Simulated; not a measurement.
# O6Ba2SbBi, LDA: a self-consistent calculation at fixed positions

Program: an electronic-structure code (development build), plane waves with its own PAW datasets. The cell matches entry 1526056 of the Crystallography Open Database, at 1.029 times its volume per atom.

## Input

Lengths are in Å, energies in eV and positions fractional. Keys for the starting density, mixing and convergence are left out.

```yaml
crystal:
  lattice:
    - [6.09959151, 0.0, 0.0]
    - [3.03337176, 5.29184788, 0.0]
    - [3.03337176, 1.75760985, 4.99144118]
  atoms:
    - { symbol: O, position: [0.2319, 0.2984, 0.7271] }
    - { symbol: O, position: [0.7271, 0.2319, 0.2984] }
    - { symbol: O, position: [0.2984, 0.7271, 0.2319] }
    - { symbol: O, position: [0.7681, 0.7016, 0.2729] }
    - { symbol: O, position: [0.2729, 0.7681, 0.7016] }
    - { symbol: O, position: [0.7016, 0.2729, 0.7681] }
    - { symbol: Ba, position: [0.2566, 0.2566, 0.2566] }
    - { symbol: Ba, position: [0.7434, 0.7434, 0.7434] }
    - { symbol: Sb, position: [0.5, 0.5, 0.5] }
    - { symbol: Bi, position: [0.0, 0.0, 0.0] }
kpoints:
  mp_grid: { grid: [4, 4, 4], shift: [0.5, 0.5, 0.5] }
magnetization:
  spin_polarized: false
scf:
  occupations: { method: fermi_dirac }
hamiltonian:
  pseudopotentials: { kind: paw }
  xc: lda
basis:
  ecutwfc: 420
```

## Result

- Free energy: -33318.1962 eV per cell, -3331.8196 eV per atom (its zero depends on the PAW datasets)
- Energy extrapolated to zero smearing: -33318.1962 eV per cell
- Valence electrons: 86
- k-points at the start of the run: 12
- Spin: not polarised

Electrons near each atom are the smooth valence density's integral over a sphere (radii in Å: O 0.95, Ba 1.40, Sb 1.40, Bi 1.40). The spheres may overlap, only waves up to 11 Å⁻¹ are summed, and the values aren't ionic charges.

| Atom | Electrons |
|---|---|
| O 1 | 5.63 |
| O 2 | 5.63 |
| O 3 | 5.63 |
| O 4 | 5.63 |
| O 5 | 5.63 |
| O 6 | 5.63 |
| Ba 7 | 7.33 |
| Ba 8 | 7.33 |
| Sb 9 | 13.68 |
| Bi 10 | 12.76 |

Long-wave Fourier components of the smooth valence density, as its integral over the cell times exp(-iG·r), in electrons:

| h k l | d, Å | Re | Im |
|---|---|---|---|
| 0 1 0 | 4.991 | -4.58 | 0.00 |
| 1 0 0 | 4.991 | -4.58 | 0.00 |
| 0 0 1 | 4.991 | -4.58 | 0.00 |
| 1 1 1 | 4.974 | -0.34 | 0.00 |
| 0 1 1 | 4.319 | 20.5 | 0.00 |
| 1 0 1 | 4.319 | 20.5 | 0.00 |
| 1 1 0 | 4.319 | 20.5 | 0.00 |
| 1 -1 0 | 3.058 | 14.8 | 0.00 |
| 0 1 -1 | 3.058 | 14.8 | 0.00 |
| 1 0 -1 | 3.058 | 14.8 | 0.00 |
| 1 1 2 | 3.050 | 15.1 | 0.00 |
| 1 2 1 | 3.050 | 15.1 | 0.00 |
| 2 1 1 | 3.050 | 15.1 | 0.00 |
| 1 1 -1 | 2.607 | -0.71 | 0.00 |

This state isn't known to be the ground state.
